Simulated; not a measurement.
# Ni2O2In2, r2SCAN: a self-consistent calculation at fixed positions

Program: an electronic-structure code (development build), plane waves with its own PAW datasets. The cell is a known structure type with other elements put in, at an estimated volume. It was generated, and needn't be a real material.

## Input

Lengths are in Å, energies in eV and positions fractional. Keys for the starting density, mixing and convergence are left out.

```yaml
crystal:
  lattice:
    - [3.46357044, 0.0, 0.0]
    - [0.0, 3.45400316, 0.0]
    - [0.0, 0.0, 7.33855946]
  atoms:
    - { symbol: Ni, position: [0.0, 0.5, 0.07] }
    - { symbol: Ni, position: [0.5, 0.0, 0.93] }
    - { symbol: O, position: [0.0, 0.0, 0.94] }
    - { symbol: O, position: [0.5, 0.5, 0.06] }
    - { symbol: In, position: [0.0, 0.0, 0.3] }
    - { symbol: In, position: [0.5, 0.5, 0.7] }
kpoints:
  mp_grid: { grid: [5, 5, 3], shift: [0.0, 0.0, 0.5] }
magnetization:
  spin_polarized: false
scf:
  occupations: { method: gaussian, width: 0.2081 }
  lower_state_search: "off"
hamiltonian:
  pseudopotentials: { kind: paw }
  xc: r2scan
basis:
  ecutwfc: 500
```

## Result

- Free energy: -24046.8145 eV per cell, -4007.8024 eV per atom (its zero depends on the PAW datasets)
- Energy extrapolated to zero smearing: -24046.7659 eV per cell
- Valence electrons: 74
- k-points at the start of the run: 18
- Spin: not polarised

Electrons near each atom are the smooth valence density's integral over a sphere (radii in Å: Ni 1.38, O 0.95, In 1.40). The spheres may overlap, only waves up to 11 Å⁻¹ are summed, and the values aren't ionic charges.

| Atom | Electrons |
|---|---|
| Ni 1 | 19.38 |
| Ni 2 | 19.38 |
| O 3 | 5.92 |
| O 4 | 5.92 |
| In 5 | 11.50 |
| In 6 | 11.50 |

Long-wave Fourier components of the smooth valence density, as its integral over the cell times exp(-iG·r), in electrons:

| h k l | d, Å | Re | Im |
|---|---|---|---|
| 0 0 1 | 7.339 | 34.2 | 0.00 |
| 0 0 2 | 3.669 | 11.6 | 0.00 |
| 1 0 1 | 3.132 | 0.00 | -23.5 |
| 1 0 -1 | 3.132 | 0.00 | 23.5 |
| 0 1 1 | 3.125 | 0.00 | 0.48 |
| 0 1 -1 | 3.125 | 0.00 | -0.48 |
| 1 0 2 | 2.519 | 0.00 | -6.40 |
| 1 0 -2 | 2.519 | 0.00 | 6.40 |
| 0 1 2 | 2.515 | 0.00 | 31.9 |
| 0 1 -2 | 2.515 | 0.00 | -31.9 |
| 0 0 3 | 2.446 | 19.0 | 0.00 |
| 1 1 0 | 2.446 | -4.45 | 0.00 |
| 1 -1 0 | 2.446 | -4.45 | 0.00 |
| 1 1 1 | 2.320 | -18.1 | 0.00 |

This state isn't known to be the ground state.
